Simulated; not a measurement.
# Hg2I4, r2SCAN: a self-consistent calculation at fixed positions

Program: an electronic-structure code (development build), plane waves with its own PAW datasets. The cell is strained, with displaced atoms. It was generated, and needn't be a real material.

## Input

Lengths are in Å, energies in eV and positions fractional. Keys for the starting density, mixing and convergence are left out.

```yaml
crystal:
  lattice:
    - [4.548695, -0.148565, 0.116218]
    - [-0.148565, 4.442748, -0.08087]
    - [0.331824, -0.2309, 12.844034]
  atoms:
    - { symbol: Hg, position: [0.241684, 0.804382, 0.26762] }
    - { symbol: Hg, position: [0.809629, 0.318625, 0.752052] }
    - { symbol: I, position: [0.292779, 0.252067, 0.375808] }
    - { symbol: I, position: [0.309701, 0.229437, 0.879936] }
    - { symbol: I, position: [0.84072, 0.811633, 0.633367] }
    - { symbol: I, position: [0.719847, 0.708851, 0.098077] }
kpoints:
  mp_grid: { grid: [4, 4, 2], shift: [0.0, 0.0, 0.0] }
magnetization:
  spin_polarized: false
scf:
  occupations: { method: fermi_dirac }
  lower_state_search: "off"
hamiltonian:
  pseudopotentials: { kind: paw }
  xc: r2scan
basis:
  ecutwfc: 500
```

## Result

- Free energy: -57768.6578 eV per cell, -9628.1096 eV per atom (its zero depends on the PAW datasets)
- Energy extrapolated to zero smearing: -57768.6574 eV per cell
- Valence electrons: 108
- k-points at the start of the run: 20
- Spin: not polarised

Electrons near each atom are the smooth valence density's integral over a sphere (radii in Å: Hg 1.40, I 1.40). The spheres may overlap, only waves up to 11 Å⁻¹ are summed, and the values aren't ionic charges.

| Atom | Electrons |
|---|---|
| Hg 1 | 18.62 |
| Hg 2 | 18.59 |
| I 3 | 15.22 |
| I 4 | 15.07 |
| I 5 | 15.14 |
| I 6 | 15.02 |

Long-wave Fourier components of the smooth valence density, as the integral over the cell of the density times exp(-iG·r), in electrons:

| h k l | d, Å | Re | Im |
|---|---|---|---|
| 0 0 1 | 12.826 | 0.91 | 2.54 |
| 0 0 2 | 6.413 | -30.5 | 5.11 |
| 1 0 0 | 4.537 | 2.90 | -1.96 |
| 0 1 0 | 4.434 | 1.85 | -0.74 |
| 1 0 1 | 4.346 | -38.9 | 15.7 |
| 0 0 3 | 4.275 | 12.0 | -5.05 |
| 0 1 -1 | 4.235 | -31.7 | 5.09 |
| 1 0 -1 | 4.212 | 23.1 | -5.47 |
| 0 1 1 | 4.147 | 21.0 | -4.63 |
| 1 0 2 | 3.793 | 39.0 | -8.88 |
| 0 1 -2 | 3.706 | -42.7 | 0.99 |
| 1 0 -2 | 3.620 | -53.0 | 13.8 |
| 0 1 2 | 3.591 | 41.6 | 2.28 |
| 1 -1 0 | 3.279 | 15.8 | -16.6 |

This state isn't known to be the ground state.
